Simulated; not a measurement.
# Cu2N2O7, r2SCAN: a self-consistent calculation at fixed positions

Program: an electronic-structure code (development build), plane waves with its own PAW datasets. The cell is a known structure type with other elements put in, at an estimated volume. It was generated, and needn't be a real material.

## Input

Lengths are in Å, energies in eV and positions fractional. Keys for the starting density, mixing and convergence are left out.

```yaml
crystal:
  lattice:
    - [3.281656, 3.826695, 0.0]
    - [3.281656, -3.826695, 0.0]
    - [1.554135, 0.0, -4.222637]
  atoms:
    - { symbol: Cu, position: [0.314, 0.686, 0.5] }
    - { symbol: Cu, position: [0.686, 0.314, 0.5] }
    - { symbol: "N", position: [0.204, 0.204, 0.095] }
    - { symbol: "N", position: [0.796, 0.796, 0.905] }
    - { symbol: O, position: [0.0, 0.0, 0.0] }
    - { symbol: O, position: [0.397, 0.397, 0.762] }
    - { symbol: O, position: [0.603, 0.603, 0.238] }
    - { symbol: O, position: [0.39, 0.06, 0.303] }
    - { symbol: O, position: [0.94, 0.61, 0.697] }
    - { symbol: O, position: [0.61, 0.94, 0.697] }
    - { symbol: O, position: [0.06, 0.39, 0.303] }
kpoints:
  mp_grid: { grid: [4, 4, 4], shift: [0.5, 0.5, 0.5] }
magnetization:
  spin_polarized: false
scf:
  occupations: { method: fermi_dirac, width: 0.0827 }
  lower_state_search: "off"
hamiltonian:
  pseudopotentials: { kind: paw }
  xc: r2scan
basis:
  ecutwfc: 500
```

## Result

- Free energy: -17987.8630 eV per cell, -1635.2603 eV per atom (its zero depends on the PAW datasets)
- Energy extrapolated to zero smearing: -17987.8167 eV per cell
- Valence electrons: 90
- k-points at the start of the run: 20
- Spin: not polarised

Electrons near each atom are the smooth valence density's integral over a sphere (radii in Å: Cu 1.40, N 1.02, O 0.95). The spheres may overlap, only waves up to 11 Å⁻¹ are summed, and the values aren't ionic charges.

| Atom | Electrons |
|---|---|
| Cu 1 | 19.79 |
| Cu 2 | 19.79 |
| N 3 | 4.79 |
| N 4 | 4.79 |
| O 5 | 5.69 |
| O 6 | 5.69 |
| O 7 | 5.69 |
| O 8 | 5.57 |
| O 9 | 5.57 |
| O 10 | 5.57 |
| O 11 | 5.57 |

Long-wave Fourier components of the smooth valence density, as its integral over the cell times exp(-iG·r), in electrons:

| h k l | d, Å | Re | Im |
|---|---|---|---|
| 0 1 0 | 4.798 | -12.2 | 0.00 |
| 1 0 0 | 4.798 | -12.2 | 0.00 |
| 0 0 1 | 4.223 | -27.0 | 0.00 |
| 1 -1 0 | 3.827 | -9.51 | 0.00 |
| 0 1 1 | 3.702 | 10.5 | 0.00 |
| 1 0 1 | 3.702 | 10.5 | 0.00 |
| 1 1 0 | 3.080 | 14.1 | 0.00 |
| 1 1 1 | 3.037 | -38.1 | 0.00 |
| 1 -1 1 | 2.836 | 31.3 | 0.00 |
| 1 -1 -1 | 2.836 | 31.3 | 0.00 |
| 0 1 -1 | 2.816 | 21.3 | 0.00 |
| 1 0 -1 | 2.816 | 21.3 | 0.00 |
| 0 2 0 | 2.399 | -9.31 | 0.00 |
| 2 0 0 | 2.399 | -9.31 | 0.00 |

This state isn't known to be the ground state.
